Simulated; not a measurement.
# Ca2Sn2Si2O10, r2SCAN: a self-consistent calculation at fixed positions

Program: an electronic-structure code (development build), plane waves with its own PAW datasets. The cell is strained, with displaced atoms. It was generated, and needn't be a real material.

## Input

Lengths are in Å, energies in eV and positions fractional. Keys for the starting density, mixing and convergence are left out.

```yaml
crystal:
  lattice:
    - [-7.071826, -0.040533, -0.060105]
    - [-1.305358, -4.450533, 3.072809]
    - [-1.255088, 4.401778, 3.02376]
  atoms:
    - { symbol: Ca, position: [0.75726, 0.838179, 0.161451] }
    - { symbol: Ca, position: [0.251491, 0.182415, 0.849282] }
    - { symbol: Sn, position: [0.507701, 0.508396, 0.514928] }
    - { symbol: Sn, position: [0.981344, 0.526401, 0.509415] }
    - { symbol: Si, position: [0.252558, 0.819994, 0.191567] }
    - { symbol: Si, position: [0.737825, 0.195144, 0.831227] }
    - { symbol: O, position: [0.257089, 0.403864, 0.598976] }
    - { symbol: O, position: [0.7638, 0.57153, 0.396605] }
    - { symbol: O, position: [0.084927, 0.117191, 0.239698] }
    - { symbol: O, position: [0.423922, 0.758723, 0.901407] }
    - { symbol: O, position: [0.91048, 0.89705, 0.755444] }
    - { symbol: O, position: [0.591126, 0.24772, 0.101255] }
    - { symbol: O, position: [0.613417, 0.184852, 0.597473] }
    - { symbol: O, position: [0.87618, 0.419284, 0.829564] }
    - { symbol: O, position: [0.365205, 0.8322, 0.396595] }
    - { symbol: O, position: [0.123249, 0.583132, 0.175927] }
kpoints:
  mp_grid: { grid: [3, 4, 4], shift: [0.0, 0.5, 0.0] }
magnetization:
  spin_polarized: false
scf:
  occupations: { method: gaussian, width: 0.0803 }
  lower_state_search: "off"
hamiltonian:
  pseudopotentials: { kind: paw }
  xc: r2scan
basis:
  ecutwfc: 500
```

## Result

- Free energy: -22700.2855 eV per cell, -1418.7678 eV per atom (its zero depends on the PAW datasets)
- Energy extrapolated to zero smearing: -22700.2855 eV per cell
- Valence electrons: 116
- k-points at the start of the run: 24
- Spin: not polarised

Electrons near each atom are the smooth valence density's integral over a sphere (radii in Å: Ca 1.40, Sn 1.40, Si 1.40, O 0.95). The spheres may overlap, only waves up to 11 Å⁻¹ are summed, and the values aren't ionic charges.

| Atom | Electrons |
|---|---|
| Ca 1 | 8.53 |
| Ca 2 | 8.64 |
| Sn 3 | 12.81 |
| Sn 4 | 13.16 |
| Si 5 | 6.89 |
| Si 6 | 6.82 |
| O 7 | 5.80 |
| O 8 | 6.00 |
| O 9 | 5.82 |
| O 10 | 5.87 |
| O 11 | 5.89 |
| O 12 | 5.96 |
| O 13 | 5.88 |
| O 14 | 5.83 |
| O 15 | 5.96 |
| O 16 | 5.85 |

Long-wave Fourier components of the smooth valence density, as the integral over the cell of the density times exp(-iG·r), in electrons:

| h k l | d, Å | Re | Im |
|---|---|---|---|
| 1 0 0 | 6.543 | 0.20 | 1.90 |
| 0 1 0 | 5.059 | -18.1 | 0.42 |
| 0 0 1 | 5.006 | -14.5 | 0.78 |
| 1 1 0 | 4.808 | -5.97 | 0.11 |
| 1 0 1 | 4.739 | 3.84 | -2.74 |
| 0 1 -1 | 4.426 | 10.7 | -0.12 |
| 1 1 -1 | 3.677 | 1.70 | 0.47 |
| 1 -1 1 | 3.655 | -0.16 | 5.92 |
| 1 -1 0 | 3.501 | -0.40 | -3.43 |
| 1 0 -1 | 3.493 | 0.93 | 0.57 |
| 1 1 1 | 3.291 | -2.94 | -0.11 |
| 2 0 0 | 3.272 | 2.34 | 2.67 |
| 2 1 0 | 3.259 | -30.0 | 1.24 |
| 2 0 1 | 3.230 | -27.9 | 0.39 |

This state isn't known to be the ground state.
